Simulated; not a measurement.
# Sb4Pb2CdS9, r2SCAN: a self-consistent calculation at fixed positions

Program: an electronic-structure code (development build), plane waves with its own PAW datasets. The cell is a known structure type with other elements put in, at an estimated volume. It was generated, and needn't be a real material.

## Input

Lengths are in Å, energies in eV and positions fractional. Keys for the starting density, mixing and convergence are left out.

```yaml
crystal:
  lattice:
    - [0.0, 3.947373, 0.0]
    - [6.473652, -1.973686, 0.0]
    - [2.555882, 0.0, -14.689964]
  atoms:
    - { symbol: Sb, position: [0.74841, 0.49682, 0.87418] }
    - { symbol: Sb, position: [0.25159, 0.50318, 0.12582] }
    - { symbol: Sb, position: [0.34673, 0.69346, 0.56472] }
    - { symbol: Sb, position: [0.65327, 0.30654, 0.43528] }
    - { symbol: Pb, position: [0.04613, 0.09226, 0.68288] }
    - { symbol: Pb, position: [0.95387, 0.90774, 0.31712] }
    - { symbol: Cd, position: [0.0, 0.0, 0.0] }
    - { symbol: S, position: [0.6358, 0.2716, 0.0361] }
    - { symbol: S, position: [0.3642, 0.7284, 0.9639] }
    - { symbol: S, position: [0.1138, 0.2276, 0.844] }
    - { symbol: S, position: [0.8862, 0.7724, 0.156] }
    - { symbol: S, position: [0.0, 0.0, 0.5] }
    - { symbol: S, position: [0.7064, 0.4128, 0.6146] }
    - { symbol: S, position: [0.2936, 0.5872, 0.3854] }
    - { symbol: S, position: [0.4085, 0.817, 0.7266] }
    - { symbol: S, position: [0.5915, 0.183, 0.2734] }
kpoints:
  mp_grid: { grid: [5, 3, 2], shift: [0.5, 0.5, 0.5] }
magnetization:
  spin_polarized: false
scf:
  occupations: { method: fermi_dirac, width: 0.0526 }
  lower_state_search: "off"
hamiltonian:
  pseudopotentials: { kind: paw }
  xc: r2scan
basis:
  ecutwfc: 500
```

## Result

- Free energy: -66264.5490 eV per cell, -4141.5343 eV per atom (its zero depends on the PAW datasets)
- Energy extrapolated to zero smearing: -66264.5490 eV per cell
- Valence electrons: 162
- k-points at the start of the run: 15
- Spin: not polarised

Electrons near each atom are the smooth valence density's integral over a sphere (radii in Å: Sb 1.40, Pb 1.40, Cd 1.40, S 1.32). The spheres may overlap, only waves up to 11 Å⁻¹ are summed, and the values aren't ionic charges.

| Atom | Electrons |
|---|---|
| Sb 1 | 12.79 |
| Sb 2 | 12.79 |
| Sb 3 | 12.87 |
| Sb 4 | 12.87 |
| Pb 5 | 12.01 |
| Pb 6 | 12.01 |
| Cd 7 | 18.69 |
| S 8 | 5.29 |
| S 9 | 5.29 |
| S 10 | 5.33 |
| S 11 | 5.33 |
| S 12 | 5.32 |
| S 13 | 5.30 |
| S 14 | 5.30 |
| S 15 | 5.32 |
| S 16 | 5.32 |

Long-wave Fourier components of the smooth valence density, as its integral over the cell times exp(-iG·r), in electrons:

| h k l | d, Å | Re | Im |
|---|---|---|---|
| 0 0 1 | 14.690 | 3.77 | 0.00 |
| 0 0 2 | 7.345 | 22.1 | 0.00 |
| 0 1 0 | 6.378 | 3.66 | 0.00 |
| 0 1 1 | 6.255 | 3.25 | 0.00 |
| 0 1 -1 | 5.515 | -2.18 | 0.00 |
| 0 1 2 | 5.285 | 7.90 | 0.00 |
| 0 0 3 | 4.897 | 14.7 | 0.00 |
| 0 1 -2 | 4.453 | -10.9 | 0.00 |
| 0 1 3 | 4.252 | 26.3 | 0.00 |
| 1 0 0 | 3.771 | 17.0 | 0.00 |
| 1 -1 0 | 3.771 | 17.0 | 0.00 |
| 1 0 1 | 3.698 | 17.1 | 0.00 |
| 1 -1 -1 | 3.698 | 17.1 | 0.00 |
| 0 0 4 | 3.672 | -6.33 | 0.00 |

This state isn't known to be the ground state.
